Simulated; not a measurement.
# AgLi2Pb, r2SCAN: a self-consistent calculation at fixed positions

Program: an electronic-structure code (development build), plane waves with its own PAW datasets. The cell is a slab in vacuum. It was generated, and needn't be a real material.

## Input

Lengths are in Å, energies in eV and positions fractional. Keys for the starting density, mixing and convergence are left out.

```yaml
crystal:
  lattice:
    - [4.749907, 0.0, 0.0]
    - [2.581231, 4.222903, 0.0]
    - [0.0, 0.0, 19.9563406]
  atoms:
    - { symbol: Ag, position: [0.777639, 0.801791, 0.42592979] }
    - { symbol: Li, position: [0.523303, 0.4393, 0.53443396] }
    - { symbol: Pb, position: [0.118867, 0.168747, 0.49249932] }
    - { symbol: Li, position: [0.759402, 0.925385, 0.57407021] }
kpoints:
  mp_grid: { grid: [5, 4, 1], shift: [0.5, 0.5, 0.0] }
magnetization:
  spin_polarized: false
scf:
  occupations: { method: fermi_dirac, width: 0.0725 }
  lower_state_search: "off"
hamiltonian:
  pseudopotentials: { kind: paw }
  xc: r2scan
efield:
  axis: 3
  dipole_correction: true
basis:
  ecutwfc: 500
```

## Result

- Free energy: -19933.5312 eV per cell, -4983.3828 eV per atom (its zero depends on the PAW datasets)
- Energy extrapolated to zero smearing: -19933.5120 eV per cell
- Valence electrons: 39
- k-points at the start of the run: 10
- Spin: not polarised

Electrons near each atom are the smooth valence density's integral over a sphere (radii in Å: Ag 1.40, Li 1.40, Pb 1.40). The spheres may overlap, only waves up to 11 Å⁻¹ are summed, and the values aren't ionic charges.

| Atom | Electrons |
|---|---|
| Ag 1 | 17.88 |
| Li 2 | 2.62 |
| Pb 3 | 12.06 |
| Li 4 | 2.43 |

Long-wave Fourier components of the smooth valence density, as the integral over the cell of the density times exp(-iG·r), in electrons:

| h k l | d, Å | Re | Im |
|---|---|---|---|
| 0 0 1 | 19.956 | -36.1 | -7.16 |
| 0 0 2 | 9.978 | 28.2 | 12.5 |
| 0 0 3 | 6.652 | -17.6 | -14.7 |
| 0 0 4 | 4.989 | 7.05 | 13.5 |
| 1 1 0 | 4.225 | -14.5 | -0.07 |
| 0 1 0 | 4.223 | 9.64 | 5.76 |
| 1 1 1 | 4.134 | 14.8 | 7.04 |
| 1 1 -1 | 4.134 | 11.0 | -5.16 |
| 0 1 1 | 4.131 | -3.09 | -6.17 |
| 0 1 -1 | 4.131 | -14.7 | -2.23 |
| 1 0 0 | 4.053 | 7.77 | 10.5 |
| 0 0 5 | 3.991 | 1.30 | -9.66 |
| 1 0 1 | 3.972 | -2.11 | -10.5 |
| 1 0 -1 | 3.972 | -12.7 | -6.88 |

This state isn't known to be the ground state.
